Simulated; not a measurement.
# Nd2O2Pb2, PBE: a self-consistent calculation at fixed positions

Program: an electronic-structure code (development build), plane waves with its own PAW datasets. The cell is a known structure type with other elements put in, then strained and with its atoms displaced. It was generated, and needn't be a real material.

## Input

Lengths are in Å, energies in eV and positions fractional. Keys for the starting density, mixing and convergence are left out.

```yaml
crystal:
  lattice:
    - [4.145367, 0.049019, -0.068503]
    - [0.049019, 3.94618, 0.037135]
    - [-0.115627, 0.06268, 6.984389]
  atoms:
    - { symbol: Nd, position: [0.006985, 0.51929, 0.180248], spin: 3.0 }
    - { symbol: Nd, position: [0.50838, 0.003605, 0.831809], spin: 3.0 }
    - { symbol: O, position: [0.005158, 0.985636, 0.000615], spin: 0.0 }
    - { symbol: O, position: [0.489842, 0.472347, 0.995511], spin: 0.0 }
    - { symbol: Pb, position: [0.995579, 0.482607, 0.634604], spin: 0.0 }
    - { symbol: Pb, position: [0.500078, 0.992147, 0.354845], spin: 0.0 }
kpoints:
  mp_grid: { grid: [4, 5, 3], shift: [0.0, 0.0, 0.5] }
magnetization:
  spin_polarized: true
scf:
  occupations: { method: fermi_dirac, width: 0.0129 }
hamiltonian:
  pseudopotentials: { kind: paw }
  xc: pbe
basis:
  ecutwfc: 420
```

## Result

- Free energy: -39613.8121 eV per cell, -6602.3020 eV per atom (its zero depends on the PAW datasets)
- Energy extrapolated to zero smearing: -39613.8110 eV per cell
- Valence electrons: 68
- k-points at the start of the run: 31
- Spin: collinear
- Total spin moment of the cell: about 6.6 μB

Electrons near each atom are the smooth valence density's integral over a sphere (radii in Å: Nd 1.40, O 0.95, Pb 1.40). The spheres may overlap, only waves up to 11 Å⁻¹ are summed, and the values aren't ionic charges. The spin moments are the program's own, from other spheres that don't overlap.

| Atom | Electrons | Spin moment, μB |
|---|---|---|
| Nd 1 | 11.75 | 2.91 |
| Nd 2 | 11.75 | 2.86 |
| O 3 | 5.68 | -0.07 |
| O 4 | 5.68 | -0.05 |
| Pb 5 | 12.15 | 0.07 |
| Pb 6 | 12.17 | 0.04 |

Long-wave Fourier components of the smooth valence density, as its integral over the cell times exp(-iG·r), in electrons:

| h k l | d, Å | Re | Im |
|---|---|---|---|
| 0 0 1 | 6.981 | 6.67 | -0.80 |
| 1 0 0 | 4.143 | 0.00 | -0.13 |
| 0 1 0 | 3.945 | 0.15 | -0.14 |
| 1 0 -1 | 3.616 | -0.11 | 0.26 |
| 1 0 1 | 3.511 | -1.83 | -1.35 |
| 0 0 2 | 3.490 | -2.43 | 0.74 |
| 0 1 1 | 3.463 | 3.09 | 0.68 |
| 0 1 -1 | 3.407 | -1.07 | -0.10 |
| 1 1 0 | 2.893 | -18.0 | 1.46 |
| 1 -1 0 | 2.822 | -17.4 | -0.37 |
| 1 0 -2 | 2.714 | 0.42 | 22.2 |
| 1 1 -1 | 2.681 | 10.5 | 2.05 |
| 1 1 1 | 2.663 | 12.2 | 3.15 |
| 1 -1 -1 | 2.650 | 12.0 | -2.17 |

This state isn't known to be the ground state. An open f shell has many self-consistent states, and a run often ends in a higher one.
